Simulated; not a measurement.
# I4P4, RPBE: a self-consistent calculation at fixed positions

Program: an electronic-structure code (development build), plane waves with its own PAW datasets. The cell is a known structure type with other elements put in, at an estimated volume. It was generated, and needn't be a real material.

## Input

Lengths are in Å, energies in eV and positions fractional. Keys for the starting density, mixing and convergence are left out.

```yaml
crystal:
  lattice:
    - [7.622905, 0.0, 0.0]
    - [0.0, 6.886281, 0.0]
    - [0.0, 0.0, 4.016783]
  atoms:
    - { symbol: I, position: [0.16, 0.0, 0.25] }
    - { symbol: I, position: [0.84, 0.0, 0.75] }
    - { symbol: I, position: [0.66, 0.5, 0.75] }
    - { symbol: I, position: [0.34, 0.5, 0.25] }
    - { symbol: P, position: [0.63, 0.2, 0.25] }
    - { symbol: P, position: [0.37, 0.8, 0.75] }
    - { symbol: P, position: [0.13, 0.3, 0.75] }
    - { symbol: P, position: [0.87, 0.7, 0.25] }
kpoints:
  mp_grid: { grid: [3, 3, 5], shift: [0.0, 0.5, 0.0] }
magnetization:
  spin_polarized: false
scf:
  occupations: { method: fermi_dirac }
  lower_state_search: "off"
hamiltonian:
  pseudopotentials: { kind: paw }
  xc: rpbe
basis:
  ecutwfc: 420
```

## Result

- Free energy: -33114.3391 eV per cell, -4139.2924 eV per atom (its zero depends on the PAW datasets)
- Energy extrapolated to zero smearing: -33114.2517 eV per cell
- Valence electrons: 88
- k-points at the start of the run: 12
- Spin: not polarised

Electrons near each atom are the smooth valence density's integral over a sphere (radii in Å: I 1.40, P 1.39). The spheres may overlap, only waves up to 11 Å⁻¹ are summed, and the values aren't ionic charges.

| Atom | Electrons |
|---|---|
| I 1 | 15.00 |
| I 2 | 15.00 |
| I 3 | 15.00 |
| I 4 | 15.00 |
| P 5 | 4.07 |
| P 6 | 4.07 |
| P 7 | 4.07 |
| P 8 | 4.07 |

Long-wave Fourier components of the smooth valence density, as its integral over the cell times exp(-iG·r), in electrons:

| h k l | d, Å | Re | Im |
|---|---|---|---|
| 1 1 0 | 5.110 | 26.5 | 0.00 |
| 1 -1 0 | 5.110 | 26.5 | 0.00 |
| 2 0 0 | 3.812 | -21.0 | 0.00 |
| 1 0 1 | 3.554 | -31.7 | 0.00 |
| 1 0 -1 | 3.554 | 31.7 | 0.00 |
| 0 2 0 | 3.443 | 37.5 | 0.00 |
| 2 1 0 | 3.335 | -7.81 | 0.00 |
| 2 -1 0 | 3.335 | 7.81 | 0.00 |
| 1 1 1 | 3.158 | 4.97 | 0.00 |
| 1 1 -1 | 3.158 | -4.97 | 0.00 |
| 1 -1 1 | 3.158 | -4.97 | 0.00 |
| 1 -1 -1 | 3.158 | 4.97 | 0.00 |
| 1 2 0 | 3.138 | 3.07 | 0.00 |
| 1 -2 0 | 3.138 | -3.07 | 0.00 |

This state isn't known to be the ground state.
